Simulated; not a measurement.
# FeSn11O24, r2SCAN: a self-consistent calculation at fixed positions

Program: an electronic-structure code (development build), plane waves with its own PAW datasets. The cell is a crystal's, with a point defect. It was generated, and needn't be a real material.

## Input

Lengths are in Å, energies in eV and positions fractional. Keys for the starting density, mixing and convergence are left out.

```yaml
crystal:
  lattice:
    - [4.73625892, 4.73625892, 0.0]
    - [-4.73625892, 4.73625892, 0.0]
    - [0.0, 0.0, 9.37779265]
  atoms:
    - { symbol: Fe, position: [0.0, 0.0, 0.0], spin: 5.0 }
    - { symbol: Sn, position: [0.0, 0.0, 0.333333333] }
    - { symbol: Sn, position: [0.0, 0.0, 0.666666667] }
    - { symbol: Sn, position: [0.5, 0.5, 0.0] }
    - { symbol: Sn, position: [0.5, 0.5, 0.333333333] }
    - { symbol: Sn, position: [0.5, 0.5, 0.666666667] }
    - { symbol: Sn, position: [0.5, 0.0, 0.166666667] }
    - { symbol: Sn, position: [0.5, 0.0, 0.5] }
    - { symbol: Sn, position: [0.5, 0.0, 0.833333333] }
    - { symbol: Sn, position: [0.0, 0.5, 0.166666667] }
    - { symbol: Sn, position: [0.0, 0.5, 0.5] }
    - { symbol: Sn, position: [0.0, 0.5, 0.833333333] }
    - { symbol: O, position: [0.305446829, 0.0, 0.0] }
    - { symbol: O, position: [0.304, 0.0, 0.333333333] }
    - { symbol: O, position: [0.304, 0.0, 0.666666667] }
    - { symbol: O, position: [0.804, 0.5, 0.0] }
    - { symbol: O, position: [0.804, 0.5, 0.333333333] }
    - { symbol: O, position: [0.804, 0.5, 0.666666667] }
    - { symbol: O, position: [0.694553171, 0.0, 0.0] }
    - { symbol: O, position: [0.696, 0.0, 0.333333333] }
    - { symbol: O, position: [0.696, 0.0, 0.666666667] }
    - { symbol: O, position: [0.196, 0.5, 0.0] }
    - { symbol: O, position: [0.196, 0.5, 0.333333333] }
    - { symbol: O, position: [0.196, 0.5, 0.666666667] }
    - { symbol: O, position: [0.5, 0.696, 0.166666667] }
    - { symbol: O, position: [0.5, 0.696, 0.5] }
    - { symbol: O, position: [0.5, 0.696, 0.833333333] }
    - { symbol: O, position: [0.0, 0.196930561, 0.16745796] }
    - { symbol: O, position: [0.0, 0.196, 0.5] }
    - { symbol: O, position: [0.0, 0.196930561, 0.83254204] }
    - { symbol: O, position: [0.5, 0.304, 0.166666667] }
    - { symbol: O, position: [0.5, 0.304, 0.5] }
    - { symbol: O, position: [0.5, 0.304, 0.833333333] }
    - { symbol: O, position: [0.0, 0.803069439, 0.16745796] }
    - { symbol: O, position: [0.0, 0.804, 0.5] }
    - { symbol: O, position: [0.0, 0.803069439, 0.83254204] }
kpoints:
  mp_grid: { grid: [3, 3, 2], shift: [0.5, 0.5, 0.0] }
magnetization:
  spin_polarized: true
scf:
  occupations: { method: fermi_dirac }
hamiltonian:
  pseudopotentials: { kind: paw }
  xc: r2scan
basis:
  ecutwfc: 500
total_charge: -1
```

## Result

- Free energy: -84549.1184 eV per cell, -2348.5866 eV per atom (its zero depends on the PAW datasets)
- Energy extrapolated to zero smearing: -84549.1183 eV per cell
- Valence electrons: 315
- k-points at the start of the run: 8
- Spin: collinear

Electrons near each atom are the smooth valence density's integral over a sphere (radii in Å: Fe 1.40, Sn 1.40, O 0.95). The spheres may overlap, only waves up to 11 Å⁻¹ are summed, and the values aren't ionic charges. The spin moments are the program's own, from other spheres that don't overlap.

| Atom | Electrons | Spin moment, μB |
|---|---|---|
| Fe 1 | 15.51 | 4.00 |
| Sn 2 | 12.81 | 0.00 |
| Sn 3 | 12.81 | 0.00 |
| Sn 4 | 12.81 | 0.00 |
| Sn 5 | 12.82 | 0.00 |
| Sn 6 | 12.82 | 0.00 |
| Sn 7 | 12.83 | 0.00 |
| Sn 8 | 12.82 | 0.00 |
| Sn 9 | 12.83 | 0.00 |
| Sn 10 | 12.83 | 0.00 |
| Sn 11 | 12.82 | 0.00 |
| Sn 12 | 12.83 | 0.00 |
| O 13 | 5.80 | 0.10 |
| O 14 | 5.85 | 0.00 |
| O 15 | 5.85 | 0.00 |
| O 16 | 5.85 | 0.00 |
| O 17 | 5.85 | 0.01 |
| O 18 | 5.85 | 0.01 |
| O 19 | 5.80 | 0.10 |
| O 20 | 5.85 | 0.00 |
| O 21 | 5.85 | 0.00 |
| O 22 | 5.85 | 0.00 |
| O 23 | 5.85 | 0.01 |
| O 24 | 5.85 | 0.01 |
| O 25 | 5.85 | 0.00 |
| O 26 | 5.85 | 0.00 |
| O 27 | 5.85 | 0.00 |
| O 28 | 5.80 | 0.10 |
| O 29 | 5.85 | 0.00 |
| O 30 | 5.80 | 0.10 |
| O 31 | 5.85 | 0.00 |
| O 32 | 5.85 | 0.00 |
| O 33 | 5.85 | 0.00 |
| O 34 | 5.80 | 0.10 |
| O 35 | 5.85 | 0.00 |
| O 36 | 5.80 | 0.10 |

Long-wave Fourier components of the smooth valence density, as its integral over the cell times exp(-iG·r), in electrons:

| h k l | d, Å | Re | Im |
|---|---|---|---|
| 0 0 1 | 9.378 | 2.31 | 0.00 |
| 0 1 0 | 6.698 | 2.46 | 0.00 |
| 1 0 0 | 6.698 | 2.50 | 0.00 |
| 0 1 1 | 5.450 | 2.63 | 0.00 |
| 0 1 -1 | 5.450 | 2.63 | 0.00 |
| 1 0 1 | 5.450 | 2.48 | 0.00 |
| 1 0 -1 | 5.450 | 2.48 | 0.00 |
| 1 1 0 | 4.736 | 2.54 | 0.00 |
| 1 -1 0 | 4.736 | 2.54 | 0.00 |
| 0 0 2 | 4.689 | 2.60 | 0.00 |
| 1 1 1 | 4.228 | 2.66 | 0.00 |
| 1 1 -1 | 4.228 | 2.66 | 0.00 |
| 1 -1 1 | 4.228 | 2.66 | 0.00 |
| 1 -1 -1 | 4.228 | 2.66 | 0.00 |

This state isn't known to be the ground state.
